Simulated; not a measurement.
# Na8Co2O6, a composed functional: a self-consistent calculation at fixed positions

Program: an electronic-structure code (development build), plane waves with its own PAW datasets. The cell is a slab in vacuum. It was generated, and needn't be a real material.

## Input

Lengths are in Å, energies in eV and positions fractional. Keys for the starting density, mixing and convergence are left out.

```yaml
crystal:
  lattice:
    - [5.785688, 0.0, 0.0]
    - [-3.227233, 7.655194, 0.0]
    - [0.0, 0.0, 16.907535]
  atoms:
    - { symbol: Na, position: [0.480387, 0.381577, 0.192854] }
    - { symbol: Na, position: [0.88038, 0.165363, 0.19472] }
    - { symbol: Na, position: [0.543738, 0.218941, 0.041343] }
    - { symbol: Co, position: [0.941189, 0.027879, 0.019948] }
    - { symbol: O, position: [0.582946, 0.98063, 0.268302] }
    - { symbol: O, position: [0.414256, 0.616198, 0.128108] }
    - { symbol: O, position: [0.154414, 0.145363, 0.09794] }
    - { symbol: Na, position: [0.334836, 0.800142, 0.022972] }
    - { symbol: Na, position: [0.714551, 0.618958, 0.040065] }
    - { symbol: Na, position: [0.140433, 0.401432, 0.05571] }
    - { symbol: Na, position: [0.640012, 0.793619, 0.198469] }
    - { symbol: O, position: [0.828939, 0.40665, 0.115542] }
    - { symbol: O, position: [0.232113, 0.184924, 0.296637] }
    - { symbol: O, position: [0.966583, 0.706596, 0.257382] }
    - { symbol: Na, position: [0.263377, 0.973072, 0.201892] }
    - { symbol: Co, position: [0.060286, 0.581646, 0.173312] }
kpoints:
  mp_grid: { grid: [4, 3, 1], shift: [0.5, 0.0, 0.0] }
magnetization:
  spin_polarized: false
scf:
  occupations: { method: cold, width: 0.0158 }
  lower_state_search: "off"
hamiltonian:
  pseudopotentials: { kind: paw }
  xc:
    exchange: { pbe: { weight: 1.0, kappa: 0.941, mu: 0.2302 } }
    correlation: lda
basis:
  ecutwfc: 420
```

## Result

- Free energy: -25775.6157 eV per cell, -1610.9760 eV per atom (its zero depends on the PAW datasets)
- Energy extrapolated to zero smearing: -25775.6158 eV per cell
- Valence electrons: 142
- k-points at the start of the run: 6
- Spin: not polarised

Electrons near each atom are the smooth valence density's integral over a sphere (radii in Å: Na 1.40, Co 1.39, O 0.95). The spheres may overlap, only waves up to 11 Å⁻¹ are summed, and the values aren't ionic charges.

| Atom | Electrons |
|---|---|
| Na 1 | 8.32 |
| Na 2 | 8.42 |
| Na 3 | 8.40 |
| Co 4 | 16.53 |
| O 5 | 5.41 |
| O 6 | 5.63 |
| O 7 | 5.63 |
| Na 8 | 8.24 |
| Na 9 | 8.35 |
| Na 10 | 8.65 |
| Na 11 | 8.76 |
| O 12 | 5.67 |
| O 13 | 5.28 |
| O 14 | 5.40 |
| Na 15 | 8.45 |
| Co 16 | 16.76 |

Long-wave Fourier components of the smooth valence density, as its integral over the cell times exp(-iG·r), in electrons:

| h k l | d, Å | Re | Im |
|---|---|---|---|
| 0 0 1 | 16.907 | 80.6 | -88.8 |
| 0 0 2 | 8.454 | -4.79 | -66.4 |
| 0 1 0 | 7.655 | 3.00 | -0.83 |
| 0 1 1 | 6.974 | 0.10 | 1.01 |
| 0 1 -1 | 6.974 | -2.94 | -5.02 |
| 0 1 2 | 5.674 | 3.68 | 9.66 |
| 0 1 -2 | 5.674 | 4.45 | -23.5 |
| 0 0 3 | 5.636 | -6.77 | -7.82 |
| 1 -1 0 | 5.487 | 2.89 | 4.66 |
| 1 0 0 | 5.331 | 14.6 | -4.64 |
| 1 -1 1 | 5.219 | 3.59 | 11.7 |
| 1 -1 -1 | 5.219 | 5.11 | 3.54 |
| 1 0 1 | 5.085 | 5.95 | -6.65 |
| 1 0 -1 | 5.085 | 16.5 | 7.16 |

This state isn't known to be the ground state.
